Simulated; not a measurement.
# Tl2PbF6Na, r2SCAN: a self-consistent calculation at fixed positions

Program: an electronic-structure code (development build), plane waves with its own PAW datasets. The cell is a known structure type with other elements put in, at an estimated volume. It was generated, and needn't be a real material.

## Input

Lengths are in Å, energies in eV and positions fractional. Keys for the starting density, mixing and convergence are left out.

```yaml
crystal:
  lattice:
    - [0.0, 4.252744, 4.252744]
    - [4.252744, 0.0, 4.252744]
    - [4.252744, 4.252744, 0.0]
  atoms:
    - { symbol: Tl, position: [0.25, 0.25, 0.25] }
    - { symbol: Tl, position: [0.75, 0.75, 0.75] }
    - { symbol: Pb, position: [0.0, 0.0, 0.0] }
    - { symbol: F, position: [0.7769, 0.2231, 0.2231] }
    - { symbol: F, position: [0.2231, 0.7769, 0.2231] }
    - { symbol: F, position: [0.2231, 0.7769, 0.7769] }
    - { symbol: F, position: [0.7769, 0.2231, 0.7769] }
    - { symbol: F, position: [0.2231, 0.2231, 0.7769] }
    - { symbol: F, position: [0.7769, 0.7769, 0.2231] }
    - { symbol: Na, position: [0.5, 0.5, 0.5] }
kpoints:
  mp_grid: { grid: [4, 4, 4], shift: [0.0, 0.0, 0.0] }
magnetization:
  spin_polarized: false
scf:
  occupations: { method: fermi_dirac }
  lower_state_search: "off"
hamiltonian:
  pseudopotentials: { kind: paw }
  xc: r2scan
basis:
  ecutwfc: 500
```

## Result

- Free energy: -41184.8343 eV per cell, -4118.4834 eV per atom (its zero depends on the PAW datasets)
- Energy extrapolated to zero smearing: -41184.8062 eV per cell
- Valence electrons: 91
- k-points at the start of the run: 8
- Spin: not polarised

Electrons near each atom are the smooth valence density's integral over a sphere (radii in Å: Tl 1.40, Pb 1.40, F 0.96, Na 1.40). The spheres may overlap, only waves up to 11 Å⁻¹ are summed, and the values aren't ionic charges.

| Atom | Electrons |
|---|---|
| Tl 1 | 11.17 |
| Tl 2 | 11.17 |
| Pb 3 | 13.54 |
| F 4 | 6.83 |
| F 5 | 6.83 |
| F 6 | 6.83 |
| F 7 | 6.83 |
| F 8 | 6.83 |
| F 9 | 6.83 |
| Na 10 | 8.32 |

Long-wave Fourier components of the smooth valence density, as its integral over the cell times exp(-iG·r), in electrons:

| h k l | d, Å | Re | Im |
|---|---|---|---|
| 0 0 1 | 4.911 | 9.25 | 0.00 |
| 0 1 0 | 4.911 | 9.25 | 0.00 |
| 1 0 0 | 4.911 | 9.25 | 0.00 |
| 1 1 1 | 4.911 | 9.25 | 0.00 |
| 0 1 1 | 4.253 | 12.0 | 0.00 |
| 1 0 1 | 4.253 | 12.0 | 0.00 |
| 1 1 0 | 4.253 | 12.0 | 0.00 |
| 0 1 -1 | 3.007 | 18.2 | 0.00 |
| 1 0 -1 | 3.007 | 18.2 | 0.00 |
| 1 1 2 | 3.007 | 18.2 | 0.00 |
| 1 2 1 | 3.007 | 18.2 | 0.00 |
| 1 -1 0 | 3.007 | 18.2 | 0.00 |
| 2 1 1 | 3.007 | 18.2 | 0.00 |
| 0 1 2 | 2.564 | -1.39 | 0.00 |

This state isn't known to be the ground state.
